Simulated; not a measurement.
# Se6Pt4, PBE0: a self-consistent calculation at fixed positions

Program: an electronic-structure code (development build), plane waves with its own PAW datasets. The cell is a known structure type with other elements put in, then strained and with its atoms displaced. It was generated, and needn't be a real material.

## Input

Lengths are in Å, energies in eV and positions fractional. Keys for the starting density, mixing and convergence are left out.

```yaml
crystal:
  lattice:
    - [3.87471, -0.002919, -0.002493]
    - [-1.939883, 3.340259, 0.004162]
    - [-0.00888, -2.211595, 16.355859]
  atoms:
    - { symbol: Se, position: [0.164834, 0.312062, 0.435606] }
    - { symbol: Se, position: [0.871295, 0.709153, 0.563947] }
    - { symbol: Pt, position: [0.343415, 0.699067, 0.041689] }
    - { symbol: Pt, position: [0.661942, 0.305803, 0.95852] }
    - { symbol: Se, position: [0.052031, 0.110898, 0.120161] }
    - { symbol: Se, position: [0.948398, 0.935346, 0.877754] }
    - { symbol: Pt, position: [0.45401, 0.920517, 0.345137] }
    - { symbol: Pt, position: [0.530415, 0.094686, 0.650917] }
    - { symbol: Se, position: [0.229737, 0.490511, 0.722385] }
    - { symbol: Se, position: [0.732784, 0.515938, 0.277367] }
kpoints:
  mp_grid: { grid: [3, 3, 1], shift: [0, 0, 0] }
magnetization:
  spin_polarized: false
scf:
  occupations: { method: fermi_dirac }
hamiltonian:
  pseudopotentials: { kind: paw }
  xc: pbe0
basis:
  ecutwfc: 420
```

## Result

The hybrid ran on the mesh above. Its free energy and density were then corrected to a 5×5×2 mesh, by adding the change that a PBE run showed between the two meshes.

- Free energy: -82914.7239 eV per cell, -8291.4724 eV per atom (its zero depends on the PAW datasets)
- Valence electrons: 168
- k-points at the start of the run: 5
- Spin: not polarised

Electrons near each atom are the smooth valence density's integral over a sphere (radii in Å: Se 1.40, Pt 1.40). The spheres may overlap, only waves up to 11 Å⁻¹ are summed, and the values aren't ionic charges.

| Atom | Electrons |
|---|---|
| Se 1 | 14.86 |
| Se 2 | 14.90 |
| Pt 3 | 17.06 |
| Pt 4 | 17.04 |
| Se 5 | 14.89 |
| Se 6 | 14.87 |
| Pt 7 | 17.04 |
| Pt 8 | 17.03 |
| Se 9 | 14.98 |
| Se 10 | 15.04 |

Long-wave Fourier components of the smooth valence density, as its integral over the cell times exp(-iG·r), in electrons:

| h k l | d, Å | Re | Im |
|---|---|---|---|
| 0 0 1 | 16.358 | 2.34 | -0.17 |
| 0 0 2 | 8.179 | 11.5 | -0.29 |
| 0 0 3 | 5.453 | 36.6 | 0.68 |
| 0 0 4 | 4.089 | -13.8 | -1.65 |
| 1 -1 0 | 3.346 | -0.36 | 0.68 |
| 1 0 0 | 3.341 | 0.10 | -2.48 |
| 0 1 -1 | 3.331 | 4.67 | -2.98 |
| 1 -1 1 | 3.322 | 1.72 | 2.06 |
| 1 0 -1 | 3.318 | 3.28 | -1.41 |
| 0 1 0 | 3.309 | 1.50 | -2.71 |
| 0 0 5 | 3.272 | -21.3 | -0.74 |
| 1 -1 -1 | 3.236 | 3.41 | 6.21 |
| 1 0 1 | 3.231 | 4.33 | 5.66 |
| 0 1 -2 | 3.220 | 1.03 | -1.15 |

This state isn't known to be the ground state.
